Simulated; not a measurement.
# Eu4Ga4Ge3Sn, PBE: a self-consistent calculation at fixed positions

Program: an electronic-structure code (development build), plane waves with its own PAW datasets. The cell is a crystal's, with a point defect. It was generated, and needn't be a real material.

## Input

Lengths are in Å, energies in eV and positions fractional. Keys for the starting density, mixing and convergence are left out.

```yaml
crystal:
  lattice:
    - [2.172285, 3.775719, 0.027029]
    - [-2.190279, 3.786107, 0.001045]
    - [0.109919, 0.068569, 18.449506]
  atoms:
    - { symbol: Eu, position: [0.987829, 0.015687, 0.007945] }
    - { symbol: Eu, position: [0.10539, 0.94988, 0.50027] }
    - { symbol: Eu, position: [0.08454, 0.985745, 0.256687] }
    - { symbol: Eu, position: [0.049765, 0.97023, 0.726207] }
    - { symbol: Ga, position: [0.658654, 0.67616, 0.165513] }
    - { symbol: Ga, position: [0.307262, 0.280833, 0.649947] }
    - { symbol: Ga, position: [0.70106, 0.546945, 0.345063] }
    - { symbol: Ga, position: [0.316474, 0.269892, 0.855641] }
    - { symbol: Ge, position: [0.342751, 0.284033, 0.108992] }
    - { symbol: Ge, position: [0.682938, 0.68754, 0.613341] }
    - { symbol: Sn, position: [0.391884, 0.259905, 0.354913] }
    - { symbol: Ge, position: [0.71718, 0.578915, 0.868411] }
kpoints:
  mp_grid: { grid: [5, 5, 1], shift: [0.0, 0.5, 0.0] }
magnetization:
  spin_polarized: false
scf:
  occupations: { method: fermi_dirac }
  lower_state_search: "off"
hamiltonian:
  pseudopotentials: { kind: paw }
  xc: pbe
basis:
  ecutwfc: 420
```

## Result

- Free energy: -69083.9822 eV per cell, -5756.9985 eV per atom (its zero depends on the PAW datasets)
- Energy extrapolated to zero smearing: -69082.2468 eV per cell
- Valence electrons: 176
- k-points at the start of the run: 13
- Spin: not polarised

Electrons near each atom are the smooth valence density's integral over a sphere (radii in Å: Eu 1.40, Ga 1.40, Ge 1.40, Sn 1.40). The spheres may overlap, only waves up to 11 Å⁻¹ are summed, and the values aren't ionic charges.

| Atom | Electrons |
|---|---|
| Eu 1 | 14.69 |
| Eu 2 | 14.65 |
| Eu 3 | 14.94 |
| Eu 4 | 14.83 |
| Ga 5 | 12.01 |
| Ga 6 | 12.28 |
| Ga 7 | 12.45 |
| Ga 8 | 12.06 |
| Ge 9 | 12.88 |
| Ge 10 | 13.04 |
| Sn 11 | 12.62 |
| Ge 12 | 12.94 |

Long-wave Fourier components of the smooth valence density, as its integral over the cell times exp(-iG·r), in electrons:

| h k l | d, Å | Re | Im |
|---|---|---|---|
| 0 0 1 | 18.448 | -2.39 | -2.58 |
| 0 0 2 | 9.224 | -16.6 | -4.37 |
| 0 0 3 | 6.149 | 10.1 | 7.33 |
| 0 0 4 | 4.612 | -26.4 | -9.58 |
| 0 1 0 | 3.787 | 10.8 | -7.64 |
| 1 1 0 | 3.781 | -2.29 | -21.6 |
| 1 0 0 | 3.771 | 4.58 | -10.7 |
| 0 1 -1 | 3.714 | -3.27 | -9.57 |
| 1 1 1 | 3.709 | -7.23 | -1.52 |
| 1 0 1 | 3.705 | 3.86 | 10.4 |
| 0 1 1 | 3.704 | -2.53 | -8.16 |
| 1 1 -1 | 3.698 | 0.57 | 12.6 |
| 0 0 5 | 3.690 | -14.1 | -7.60 |
| 1 0 -1 | 3.684 | -2.58 | -2.91 |

This state isn't known to be the ground state.
